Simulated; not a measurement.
# Au2Yb2, PBE: a self-consistent calculation at fixed positions

Program: an electronic-structure code (development build), plane waves with its own PAW datasets. The cell matches entry 2310080 of the Crystallography Open Database, at 1.034 times its volume per atom.

## Input

Lengths are in Å, energies in eV and positions fractional. Keys for the starting density, mixing and convergence are left out.

```yaml
crystal:
  lattice:
    - [3.60305902, 3.60305902, 0.0]
    - [3.60305902, -3.60305902, 0.0]
    - [0.0, 0.0, 3.60305902]
  atoms:
    - { symbol: Au, position: [0.0, 0.0, 0.0] }
    - { symbol: Au, position: [0.5, 0.5, 0.0] }
    - { symbol: Yb, position: [0.0, 0.5, 0.5] }
    - { symbol: Yb, position: [0.5, 0.0, 0.5] }
kpoints:
  mp_grid: { grid: [4, 4, 5], shift: [0.5, 0.5, 0.5] }
magnetization:
  spin_polarized: false
scf:
  occupations: { method: gaussian, width: 0.1192 }
hamiltonian:
  pseudopotentials: { kind: paw }
  xc: pbe
basis:
  ecutwfc: 420
```

## Result

- Free energy: -53892.0458 eV per cell, -13473.0115 eV per atom (its zero depends on the PAW datasets)
- Energy extrapolated to zero smearing: -53892.0262 eV per cell
- Valence electrons: 86
- k-points at the start of the run: 9
- Spin: not polarised

Electrons near each atom are the smooth valence density's integral over a sphere (radii in Å: Au 1.40, Yb 1.40). The spheres may overlap, only waves up to 11 Å⁻¹ are summed, and the values aren't ionic charges.

| Atom | Electrons |
|---|---|
| Au 1 | 17.86 |
| Au 2 | 17.86 |
| Yb 3 | 22.04 |
| Yb 4 | 22.04 |

Long-wave Fourier components of the smooth valence density, as its integral over the cell times exp(-iG·r), in electrons:

| h k l | d, Å | Re | Im |
|---|---|---|---|
| 0 0 1 | 3.603 | -9.16 | 0.00 |
| 1 1 0 | 3.603 | -9.16 | 0.00 |
| 1 -1 0 | 3.603 | -9.16 | 0.00 |
| 0 2 0 | 2.548 | 49.3 | 0.00 |
| 1 1 1 | 2.548 | 49.3 | 0.00 |
| 1 1 -1 | 2.548 | 49.3 | 0.00 |
| 1 -1 1 | 2.548 | 49.3 | 0.00 |
| 1 -1 -1 | 2.548 | 49.3 | 0.00 |
| 2 0 0 | 2.548 | 49.3 | 0.00 |
| 0 2 1 | 2.080 | -10.1 | 0.00 |
| 0 2 -1 | 2.080 | -10.1 | 0.00 |
| 2 0 1 | 2.080 | -10.1 | 0.00 |
| 2 0 -1 | 2.080 | -10.1 | 0.00 |
| 0 0 2 | 1.802 | 32.7 | 0.00 |

This state isn't known to be the ground state.
